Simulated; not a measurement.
# NbNi3, r2SCAN: a self-consistent calculation at fixed positions

Program: an electronic-structure code (development build), plane waves with its own PAW datasets. The cell matches entry 1521755 of the Crystallography Open Database, at 0.969 times its volume per atom.

## Input

Lengths are in Å, energies in eV and positions fractional. Keys for the starting density, mixing and convergence are left out.

```yaml
crystal:
  lattice:
    - [-1.79103699, 1.79103699, 3.66618345]
    - [1.79103699, -1.79103699, 3.66618345]
    - [1.79103699, 1.79103699, -3.66618345]
  atoms:
    - { symbol: Nb, position: [0.0, 0.0, 0.0] }
    - { symbol: Ni, position: [0.5, 0.5, 0.0] }
    - { symbol: Ni, position: [0.75, 0.25, 0.5] }
    - { symbol: Ni, position: [0.25, 0.75, 0.5] }
kpoints:
  mp_grid: { grid: [6, 6, 7], shift: [0.5, 0.5, 0.5] }
magnetization:
  spin_polarized: false
scf:
  occupations: { method: gaussian, width: 0.0306 }
  lower_state_search: "off"
hamiltonian:
  pseudopotentials: { kind: paw }
  xc: r2scan
basis:
  ecutwfc: 500
```

## Result

- Free energy: -22100.5671 eV per cell, -5525.1418 eV per atom (its zero depends on the PAW datasets)
- Energy extrapolated to zero smearing: -22100.5665 eV per cell
- Valence electrons: 67
- k-points at the start of the run: 75
- Spin: not polarised

Electrons near each atom are the smooth valence density's integral over a sphere (radii in Å: Nb 1.40, Ni 1.38). The spheres may overlap, only waves up to 11 Å⁻¹ are summed, and the values aren't ionic charges.

| Atom | Electrons |
|---|---|
| Nb 1 | 11.67 |
| Ni 2 | 18.17 |
| Ni 3 | 18.12 |
| Ni 4 | 18.12 |

Long-wave Fourier components of the smooth valence density, as the integral over the cell of the density times exp(-iG·r), in electrons:

| h k l | d, Å | Re | Im |
|---|---|---|---|
| 1 1 -1 | 3.666 | -6.64 | 0.00 |
| 1 0 -1 | 3.219 | -6.82 | 0.00 |
| 0 1 0 | 3.219 | -6.82 | 0.00 |
| 0 1 -1 | 3.219 | -6.82 | 0.00 |
| 1 0 0 | 3.219 | -6.82 | 0.00 |
| 1 -1 0 | 2.533 | -6.99 | 0.00 |
| 0 0 1 | 2.533 | -6.99 | 0.00 |
| 1 1 -2 | 2.084 | 36.4 | 0.00 |
| 2 0 -1 | 2.084 | 36.4 | 0.00 |
| 0 2 -1 | 2.084 | 36.4 | 0.00 |
| 1 1 0 | 2.084 | 36.4 | 0.00 |
| 2 1 -2 | 2.019 | -6.80 | 0.00 |
| 1 2 -2 | 2.019 | -6.80 | 0.00 |
| 1 2 -1 | 2.019 | -6.80 | 0.00 |

This state isn't known to be the ground state. Spin polarisation was switched off, and a magnetic state may lie much lower.
